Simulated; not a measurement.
# O6Ge2Cu2, PBE: a self-consistent calculation at fixed positions

Program: an electronic-structure code (development build), plane waves with its own PAW datasets. The cell is strained, with displaced atoms. It was generated, and needn't be a real material.

## Input

Lengths are in Å, energies in eV and positions fractional. Keys for the starting density, mixing and convergence are left out.

```yaml
crystal:
  lattice:
    - [4.737826, 0.031396, 0.003955]
    - [0.055286, 8.333956, -0.010032]
    - [0.002418, -0.003483, 2.868612]
  atoms:
    - { symbol: O, position: [0.879319, 0.24685, 0.998593] }
    - { symbol: O, position: [0.118277, 0.749206, 0.014364] }
    - { symbol: O, position: [0.277607, 0.081287, 0.48346] }
    - { symbol: O, position: [0.710468, 0.924214, 0.51027] }
    - { symbol: O, position: [0.289743, 0.417486, 0.514067] }
    - { symbol: O, position: [0.716836, 0.582017, 0.512305] }
    - { symbol: Ge, position: [0.057388, 0.246736, 0.497325] }
    - { symbol: Ge, position: [0.936098, 0.74946, 0.49432] }
    - { symbol: Cu, position: [0.505308, 0.996758, 0.996029] }
    - { symbol: Cu, position: [0.489057, 0.494672, 0.997748] }
kpoints:
  mp_grid: { grid: [4, 2, 6], shift: [0.5, 0.5, 0.0] }
magnetization:
  spin_polarized: false
scf:
  occupations: { method: fermi_dirac }
  lower_state_search: "off"
hamiltonian:
  pseudopotentials: { kind: paw }
  xc: pbe
basis:
  ecutwfc: 420
```

## Result

- Free energy: -25239.9101 eV per cell, -2523.9910 eV per atom (its zero depends on the PAW datasets)
- Energy extrapolated to zero smearing: -25239.8452 eV per cell
- Valence electrons: 102
- k-points at the start of the run: 24
- Spin: not polarised

Electrons near each atom are the smooth valence density's integral over a sphere (radii in Å: O 0.95, Ge 1.40, Cu 1.40). The spheres may overlap, only waves up to 11 Å⁻¹ are summed, and the values aren't ionic charges.

| Atom | Electrons |
|---|---|
| O 1 | 5.98 |
| O 2 | 5.97 |
| O 3 | 5.81 |
| O 4 | 5.80 |
| O 5 | 5.79 |
| O 6 | 5.78 |
| Ge 7 | 15.59 |
| Ge 8 | 15.47 |
| Cu 9 | 19.54 |
| Cu 10 | 19.43 |

Long-wave Fourier components of the smooth valence density, as the integral over the cell of the density times exp(-iG·r), in electrons:

| h k l | d, Å | Re | Im |
|---|---|---|---|
| 0 1 0 | 8.333 | 0.44 | -0.43 |
| 1 0 0 | 4.737 | -8.95 | -0.14 |
| 0 2 0 | 4.167 | 11.2 | 0.75 |
| 1 1 0 | 4.142 | -10.6 | 1.64 |
| 1 -1 0 | 4.095 | 11.3 | 1.51 |
| 1 2 0 | 3.150 | -56.0 | -3.28 |
| 1 -2 0 | 3.108 | -56.1 | 1.92 |
| 0 0 1 | 2.869 | 1.28 | 0.26 |
| 0 3 0 | 2.778 | -0.02 | -0.61 |
| 0 1 -1 | 2.714 | -0.47 | 0.53 |
| 0 1 1 | 2.710 | 0.09 | -0.66 |
| 1 0 1 | 2.456 | -33.6 | -2.01 |
| 1 0 -1 | 2.452 | -32.0 | 0.59 |
| 1 3 0 | 2.410 | -14.4 | 2.17 |

This state isn't known to be the ground state.
